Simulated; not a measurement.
# CuC2N2S2, PBE with spin-orbit coupling: a self-consistent calculation at fixed positions

Program: an electronic-structure code (development build), plane waves with its own PAW datasets. The cell matches entry 1559345 of the Crystallography Open Database, at 1.030 times its volume per atom.

## Input

Lengths are in Å, energies in eV and positions fractional. Keys for the starting density, mixing and convergence are left out.

```yaml
crystal:
  lattice:
    - [3.9541248, 0.0, 0.0]
    - [-2.27742144, 5.23779465, 0.0]
    - [0.52633008, 1.11586017, 6.00132416]
  atoms:
    - { symbol: Cu, position: [0.0, 0.0, 0.0], spin: 1, spin_axis: [0.58127, 0.45412, 0.67521] }
    - { symbol: C, position: [0.73998, 0.51547, 0.78756] }
    - { symbol: C, position: [0.26002, 0.48453, 0.21244] }
    - { symbol: "N", position: [0.12878, 0.28463, 0.15861] }
    - { symbol: "N", position: [0.87122, 0.71537, 0.84139] }
    - { symbol: S, position: [0.54961, 0.22294, 0.71543] }
    - { symbol: S, position: [0.45039, 0.77706, 0.28457] }
kpoints:
  mp_grid: { grid: [5, 4, 3], shift: [0.0, 0.0, 0.0] }
magnetization:
  noncollinear: true
  spin_orbit: true
scf:
  occupations: { method: fermi_dirac }
hamiltonian:
  pseudopotentials: { kind: paw_fr }
  xc: pbe
basis:
  ecutwfc: 420
```

## Result

- Free energy: -9697.4076 eV per cell, -1385.3439 eV per atom (its zero depends on the PAW datasets)
- Energy extrapolated to zero smearing: -9697.3759 eV per cell
- Valence electrons: 49
- k-points at the start of the run: 31
- Spin: spinor wavefunctions
- Total spin moment of the cell: about (0.2, 0.6, 0.4) μB

Electrons near each atom are the smooth valence density's integral over a sphere (radii in Å: Cu 1.40, C 1.06, N 1.02, S 1.32). The spheres may overlap, only waves up to 11 Å⁻¹ are summed, and the values aren't ionic charges. The spin moments are the program's own, under a smooth weight round each atom that overlaps its neighbours', so an atom can show some of a neighbour's spin and they needn't add up to the total.

| Atom | Electrons | Spin moment (x, y, z), μB |
|---|---|---|
| Cu 1 | 18.74 | 0.08, 0.31, 0.18 |
| C 2 | 4.84 | 0.01, 0.03, 0.02 |
| C 3 | 4.84 | 0.01, 0.03, 0.02 |
| N 4 | 5.39 | 0.02, 0.07, 0.04 |
| N 5 | 5.39 | 0.02, 0.07, 0.04 |
| S 6 | 5.56 | 0.02, 0.08, 0.04 |
| S 7 | 5.56 | 0.02, 0.08, 0.04 |

Long-wave Fourier components of the smooth valence density, as the integral over the cell of the density times exp(-iG·r), in electrons:

| h k l | d, Å | Re | Im |
|---|---|---|---|
| 0 0 1 | 6.001 | 21.9 | 0.00 |
| 0 1 0 | 5.149 | 10.3 | 0.00 |
| 0 1 1 | 4.317 | 14.1 | 0.00 |
| 1 -1 0 | 3.764 | 17.8 | 0.00 |
| 0 1 -1 | 3.597 | 13.5 | 0.00 |
| 1 0 0 | 3.584 | 14.1 | 0.00 |
| 1 0 1 | 3.307 | 7.97 | 0.00 |
| 1 -1 1 | 3.228 | 32.1 | 0.00 |
| 1 -1 -1 | 3.151 | 3.42 | 0.00 |
| 0 0 2 | 3.001 | 3.16 | 0.00 |
| 1 0 -1 | 2.889 | 27.1 | 0.00 |
| 0 1 2 | 2.827 | 9.83 | 0.00 |
| 1 -2 0 | 2.685 | 10.4 | 0.00 |
| 0 2 0 | 2.575 | 7.88 | 0.00 |

This state isn't known to be the ground state.
